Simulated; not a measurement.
# CeFBr3, r2SCAN: a self-consistent calculation at fixed positions

Program: an electronic-structure code (development build), plane waves with its own PAW datasets. The system is an isolated atom, molecule or cluster in a periodic box.

## Input

Lengths are in Å, energies in eV and positions fractional. Keys for the starting density, mixing and convergence are left out.

```yaml
crystal:
  lattice:
    - [13.859982, 0.0, 0.0]
    - [0.0, 16.480836, 0.0]
    - [0.0, 0.0, 15.456784]
  atoms:
    - { symbol: Ce, position: [0.500714146, 0.500258397, 0.516557019], spin: 1 }
    - { symbol: F, position: [0.432553667, 0.588130522, 0.642350378] }
    - { symbol: Br, position: [0.60114571, 0.664573265, 0.427251857] }
    - { symbol: Br, position: [0.588266179, 0.384870421, 0.357649622] }
    - { symbol: Br, position: [0.39885429, 0.335426735, 0.610227916] }
kpoints:
  mp_grid: { grid: [1, 1, 1], shift: [0.0, 0.0, 0.0] }
magnetization:
  spin_polarized: true
scf:
  occupations: { method: fermi_dirac }
hamiltonian:
  pseudopotentials: { kind: paw }
  xc: r2scan
basis:
  ecutwfc: 500
```

## Result

- Free energy: -15780.1739 eV per cell, -3156.0348 eV per atom (its zero depends on the PAW datasets)
- Energy extrapolated to zero smearing: -15780.0606 eV per cell
- Valence electrons: 40
- k-points at the start of the run: 1
- Spin: collinear
- Total spin moment of the cell: about 0.1 μB

Electrons near each atom are the smooth valence density's integral over a sphere (radii in Å: Ce 1.40, F 0.96, Br 1.40). The spheres may overlap, only waves up to 11 Å⁻¹ are summed, and the values aren't ionic charges. The spin moments are the program's own, from other spheres that don't overlap.

| Atom | Electrons | Spin moment, μB |
|---|---|---|
| Ce 1 | 9.00 | 1.08 |
| F 2 | 6.59 | -0.06 |
| Br 3 | 5.90 | -0.31 |
| Br 4 | 5.91 | -0.28 |
| Br 5 | 5.89 | -0.34 |

Long-wave Fourier components of the smooth valence density, as its integral over the cell times exp(-iG·r), in electrons:

| h k l | d, Å | Re | Im |
|---|---|---|---|
| 0 1 0 | 16.481 | -29.2 | -0.76 |
| 0 0 1 | 15.457 | -31.0 | 2.73 |
| 1 0 0 | 13.860 | -34.1 | 0.69 |
| 0 1 1 | 11.274 | 22.6 | -2.89 |
| 0 1 -1 | 11.274 | 23.1 | 2.25 |
| 1 1 0 | 10.608 | 22.6 | 0.11 |
| 1 -1 0 | 10.608 | 28.4 | -0.46 |
| 1 0 1 | 10.319 | 36.0 | -3.72 |
| 1 0 -1 | 10.319 | 17.2 | 1.88 |
| 1 1 1 | 8.746 | -22.5 | 2.24 |
| 1 1 -1 | 8.746 | -11.6 | -0.65 |
| 1 -1 1 | 8.746 | -30.2 | 3.72 |
| 1 -1 -1 | 8.746 | -16.4 | -3.87 |
| 0 2 0 | 8.240 | 7.40 | -0.07 |

This state isn't known to be the ground state.
